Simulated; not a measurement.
# Nb2As2Se2, r2SCAN: a self-consistent calculation at fixed positions

Program: an electronic-structure code (development build), plane waves with its own PAW datasets. The cell is a known structure type with other elements put in, then strained and with its atoms displaced. It was generated, and needn't be a real material.

## Input

Lengths are in Å, energies in eV and positions fractional. Keys for the starting density, mixing and convergence are left out.

```yaml
crystal:
  lattice:
    - [0.003868, -0.001129, 5.054546]
    - [3.625061, 0.001997, 0.002777]
    - [1.814152, 6.465405, -2.527328]
  atoms:
    - { symbol: Nb, position: [0.615713, 0.872007, 0.238392] }
    - { symbol: Nb, position: [0.366639, 0.125886, 0.753789] }
    - { symbol: As, position: [0.220629, 0.499398, 0.00432] }
    - { symbol: As, position: [0.78149, 0.499179, 0.999205] }
    - { symbol: Se, position: [0.200059, 0.787172, 0.420021] }
    - { symbol: Se, position: [0.791088, 0.201827, 0.575604] }
kpoints:
  mp_grid: { grid: [4, 5, 3], shift: [0.0, 0.0, 0.0] }
magnetization:
  spin_polarized: false
scf:
  occupations: { method: fermi_dirac }
  lower_state_search: "off"
hamiltonian:
  pseudopotentials: { kind: paw }
  xc: r2scan
basis:
  ecutwfc: 500
```

## Result

- Free energy: -29816.3233 eV per cell, -4969.3872 eV per atom (its zero depends on the PAW datasets)
- Energy extrapolated to zero smearing: -29816.2669 eV per cell
- Valence electrons: 88
- k-points at the start of the run: 31
- Spin: not polarised

Electrons near each atom are the smooth valence density's integral over a sphere (radii in Å: Nb 1.40, As 1.40, Se 1.40). The spheres may overlap, only waves up to 11 Å⁻¹ are summed, and the values aren't ionic charges.

| Atom | Electrons |
|---|---|
| Nb 1 | 11.12 |
| Nb 2 | 11.09 |
| As 3 | 14.40 |
| As 4 | 14.36 |
| Se 5 | 15.10 |
| Se 6 | 15.10 |

Long-wave Fourier components of the smooth valence density, as its integral over the cell times exp(-iG·r), in electrons:

| h k l | d, Å | Re | Im |
|---|---|---|---|
| 0 0 1 | 6.464 | 2.48 | -0.63 |
| 1 0 -1 | 4.708 | -3.74 | -0.34 |
| 1 0 0 | 4.707 | -1.37 | -0.57 |
| 0 1 1 | 3.491 | -5.10 | 0.76 |
| 0 1 0 | 3.489 | -4.79 | 0.20 |
| 1 0 -2 | 3.280 | -0.76 | 0.12 |
| 1 0 1 | 3.279 | -2.72 | 0.06 |
| 0 0 2 | 3.232 | 19.5 | -0.84 |
| 1 1 0 | 2.948 | 4.58 | 0.53 |
| 1 -1 -1 | 2.944 | 4.24 | -0.76 |
| 0 1 2 | 2.776 | -39.9 | -0.93 |
| 0 1 -1 | 2.772 | -41.3 | -0.43 |
| 1 1 1 | 2.683 | -21.5 | -1.36 |
| 1 1 -1 | 2.682 | -22.2 | -0.92 |

This state isn't known to be the ground state.
